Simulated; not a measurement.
# NbO3K, PBE with spin-orbit coupling: a self-consistent calculation at fixed positions

Program: an electronic-structure code (development build), plane waves with its own PAW datasets. The cell matches entry 1531431 of the Crystallography Open Database, at 1.022 times its volume per atom.

## Input

Lengths are in Å, energies in eV and positions fractional. Keys for the starting density, mixing and convergence are left out.

```yaml
crystal:
  lattice:
    - [4.024799, 0.0, 0.0]
    - [0.0, 4.024799, 0.0]
    - [0.0, 0.0, 4.092282]
  atoms:
    - { symbol: Nb, position: [0.5, 0.5, 0.5], spin: 1, spin_axis: [0.0, 0.0, 1.0] }
    - { symbol: O, position: [0.5, 0.5, 0.044] }
    - { symbol: K, position: [0.0, 0.0, 0.018] }
    - { symbol: O, position: [0.5, 0.0, 0.54] }
    - { symbol: O, position: [0.0, 0.5, 0.54] }
kpoints:
  mp_grid: { grid: [5, 5, 5], shift: [0.0, 0.0, 0.5] }
magnetization:
  noncollinear: true
  spin_orbit: true
scf:
  occupations: { method: gaussian, width: 0.1076 }
hamiltonian:
  pseudopotentials: { kind: paw_fr }
  xc: pbe
basis:
  ecutwfc: 420
```

## Result

- Free energy: -7798.6018 eV per cell, -1559.7204 eV per atom (its zero depends on the PAW datasets)
- Energy extrapolated to zero smearing: -7798.6018 eV per cell
- Valence electrons: 40
- k-points at the start of the run: 20
- Spin: spinor wavefunctions, with every site's spin moment under 0.01 μB

Electrons near each atom are the smooth valence density's integral over a sphere (radii in Å: Nb 1.40, O 0.95, K 1.40). The spheres may overlap, only waves up to 11 Å⁻¹ are summed, and the values aren't ionic charges.

| Atom | Electrons |
|---|---|
| Nb 1 | 11.89 |
| O 2 | 5.74 |
| K 3 | 7.92 |
| O 4 | 5.73 |
| O 5 | 5.73 |

Long-wave Fourier components of the smooth valence density, as its integral over the cell times exp(-iG·r), in electrons:

| h k l | d, Å | Re | Im |
|---|---|---|---|
| 0 0 1 | 4.092 | -7.40 | 0.42 |
| 0 1 0 | 4.025 | -7.38 | 0.00 |
| 1 0 0 | 4.025 | -7.38 | 0.00 |
| 0 1 1 | 2.869 | 6.89 | 0.70 |
| 0 1 -1 | 2.869 | 6.89 | -0.70 |
| 1 0 1 | 2.869 | 6.89 | 0.70 |
| 1 0 -1 | 2.869 | 6.89 | -0.70 |
| 1 1 0 | 2.846 | 6.66 | 0.00 |
| 1 -1 0 | 2.846 | 6.66 | 0.00 |
| 1 1 1 | 2.337 | 9.55 | -3.29 |
| 1 1 -1 | 2.337 | 9.55 | 3.29 |
| 1 -1 1 | 2.337 | 9.55 | -3.29 |
| 1 -1 -1 | 2.337 | 9.55 | 3.29 |
| 0 0 2 | 2.046 | 15.0 | -5.40 |

This state isn't known to be the ground state.
